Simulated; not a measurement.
# O6HfNa2H6, RPBE: a self-consistent calculation at fixed positions

Program: an electronic-structure code (development build), plane waves with its own PAW datasets. The cell matches entry 1522053 of the Crystallography Open Database, at 1.000 times its volume per atom.

## Input

Lengths are in Å, energies in eV and positions fractional. Keys for the starting density, mixing and convergence are left out.

```yaml
crystal:
  lattice:
    - [3.000959, 1.732605, 4.735724]
    - [-3.000959, 1.732605, 4.735724]
    - [0.0, -3.46521, 4.735724]
  atoms:
    - { symbol: O, position: [0.587, 0.866, 0.29] }
    - { symbol: O, position: [0.29, 0.587, 0.866] }
    - { symbol: O, position: [0.866, 0.29, 0.587] }
    - { symbol: O, position: [0.413, 0.134, 0.71] }
    - { symbol: O, position: [0.71, 0.413, 0.134] }
    - { symbol: O, position: [0.134, 0.71, 0.413] }
    - { symbol: Hf, position: [0.5, 0.5, 0.5] }
    - { symbol: Na, position: [0.8323, 0.8324, 0.8323] }
    - { symbol: Na, position: [0.1677, 0.1676, 0.1677] }
    - { symbol: H, position: [0.64, 0.94, 0.37] }
    - { symbol: H, position: [0.37, 0.64, 0.94] }
    - { symbol: H, position: [0.94, 0.37, 0.64] }
    - { symbol: H, position: [0.36, 0.06, 0.63] }
    - { symbol: H, position: [0.63, 0.36, 0.06] }
    - { symbol: H, position: [0.06, 0.63, 0.36] }
kpoints:
  mp_grid: { grid: [4, 4, 4], shift: [0.0, 0.0, 0.0] }
magnetization:
  spin_polarized: false
scf:
  occupations: { method: tetrahedron }
  lower_state_search: "off"
hamiltonian:
  pseudopotentials: { kind: paw }
  xc: rpbe
basis:
  ecutwfc: 420
```

## Result

- Free energy: -22232.4978 eV per cell, -1482.1665 eV per atom (its zero depends on the PAW datasets)
- Valence electrons: 86
- k-points at the start of the run: 36
- Spin: not polarised

Electrons near each atom are the smooth valence density's integral over a sphere (radii in Å: O 0.95, Hf 1.40, Na 1.40, H 0.66). The spheres may overlap, only waves up to 11 Å⁻¹ are summed, and the values aren't ionic charges.

| Atom | Electrons |
|---|---|
| O 1 | 5.89 |
| O 2 | 5.89 |
| O 3 | 5.89 |
| O 4 | 5.89 |
| O 5 | 5.89 |
| O 6 | 5.89 |
| Hf 7 | 24.39 |
| Na 8 | 8.35 |
| Na 9 | 8.35 |
| H 10 | 1.02 |
| H 11 | 1.02 |
| H 12 | 1.02 |
| H 13 | 1.02 |
| H 14 | 1.02 |
| H 15 | 1.02 |

Long-wave Fourier components of the smooth valence density, as its integral over the cell times exp(-iG·r), in electrons:

| h k l | d, Å | Re | Im |
|---|---|---|---|
| 0 0 1 | 4.881 | -19.3 | 0.00 |
| 0 1 0 | 4.881 | -19.3 | 0.00 |
| 1 0 0 | 4.881 | -19.3 | 0.00 |
| 1 1 1 | 4.736 | -34.3 | 0.00 |
| 1 1 0 | 4.195 | 15.9 | 0.00 |
| 1 0 1 | 4.195 | 15.9 | 0.00 |
| 0 1 1 | 4.195 | 15.9 | 0.00 |
| 0 1 -1 | 3.001 | 16.9 | 0.00 |
| 1 0 -1 | 3.001 | 16.9 | 0.00 |
| 1 -1 0 | 3.001 | 16.9 | 0.00 |
| 1 1 2 | 2.933 | 7.70 | 0.00 |
| 2 1 1 | 2.933 | 7.70 | 0.00 |
| 1 2 1 | 2.933 | 7.69 | 0.00 |
| 1 1 -1 | 2.557 | -3.83 | 0.00 |

This state isn't known to be the ground state.
